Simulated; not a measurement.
# Ba3Cr2Cl2O5, r2SCAN with spin-orbit coupling: a self-consistent calculation at fixed positions

Program: an electronic-structure code (development build), plane waves with its own PAW datasets. The cell is a known structure type with other elements put in, then strained and with its atoms displaced. It was generated, and needn't be a real material.

## Input

Lengths are in Å, energies in eV and positions fractional. Keys for the starting density, mixing and convergence are left out.

```yaml
crystal:
  lattice:
    - [-0.062847, 4.19889, 0.044205]
    - [4.126078, -0.062847, -0.072232]
    - [2.244165, 1.937943, -12.154066]
  atoms:
    - { symbol: Ba, position: [0.482551, 0.507128, 0.005923] }
    - { symbol: Ba, position: [0.321565, 0.285091, 0.334391] }
    - { symbol: Ba, position: [0.654754, 0.660776, 0.667791] }
    - { symbol: Cr, position: [0.091624, 0.107111, 0.835035] }
    - { symbol: Cr, position: [0.900993, 0.958068, 0.143421] }
    - { symbol: Cl, position: [0.189369, 0.219665, 0.595042] }
    - { symbol: Cl, position: [0.782326, 0.768606, 0.403076] }
    - { symbol: O, position: [0.615138, 0.078707, 0.809084] }
    - { symbol: O, position: [0.075724, 0.602856, 0.812885] }
    - { symbol: O, position: [0.42413, 0.894257, 0.196656] }
    - { symbol: O, position: [0.920541, 0.380159, 0.188848] }
    - { symbol: O, position: [0.005738, 0.027243, 0.989725] }
kpoints:
  mp_grid: { grid: [4, 5, 2], shift: [0.0, 0.5, 0.0] }
magnetization:
  noncollinear: true
  spin_orbit: true
scf:
  occupations: { method: fermi_dirac }
hamiltonian:
  pseudopotentials: { kind: paw_fr }
  xc: r2scan
basis:
  ecutwfc: 500
```

## Result

- Free energy: -29639.6839 eV per cell, -2469.9737 eV per atom (its zero depends on the PAW datasets)
- Energy extrapolated to zero smearing: -29639.5476 eV per cell
- Valence electrons: 102
- k-points at the start of the run: 22
- Spin: spinor wavefunctions, with every site's spin moment under 0.01 μB

Electrons near each atom are the smooth valence density's integral over a sphere (radii in Å: Ba 1.40, Cr 1.40, Cl 1.28, O 0.95). The spheres may overlap, only waves up to 11 Å⁻¹ are summed, and the values aren't ionic charges.

| Atom | Electrons |
|---|---|
| Ba 1 | 7.33 |
| Ba 2 | 7.42 |
| Ba 3 | 7.42 |
| Cr 4 | 13.56 |
| Cr 5 | 13.64 |
| Cl 6 | 6.31 |
| Cl 7 | 6.32 |
| O 8 | 5.63 |
| O 9 | 5.63 |
| O 10 | 5.62 |
| O 11 | 5.63 |
| O 12 | 5.71 |

Long-wave Fourier components of the smooth valence density, as its integral over the cell times exp(-iG·r), in electrons:

| h k l | d, Å | Re | Im |
|---|---|---|---|
| 0 0 1 | 12.133 | 18.8 | 0.97 |
| 0 0 2 | 6.066 | -15.9 | -0.42 |
| 1 0 0 | 4.150 | 16.0 | 0.71 |
| 1 0 1 | 4.121 | 17.3 | 2.79 |
| 0 1 1 | 4.088 | 15.7 | -3.54 |
| 0 0 3 | 4.044 | -16.3 | -3.39 |
| 0 1 0 | 4.042 | 17.0 | -4.89 |
| 1 0 -1 | 3.757 | 4.47 | -1.30 |
| 0 1 2 | 3.726 | 2.05 | 1.20 |
| 1 0 2 | 3.694 | 7.09 | 0.51 |
| 0 1 -1 | 3.623 | 6.79 | -0.52 |
| 1 0 -2 | 3.207 | -10.7 | -0.45 |
| 0 1 3 | 3.197 | -9.32 | 0.73 |
| 1 0 3 | 3.143 | -7.86 | -3.14 |

A later search on this cell and these settings reached a state 325 meV per atom lower, so the state above isn't the ground state.
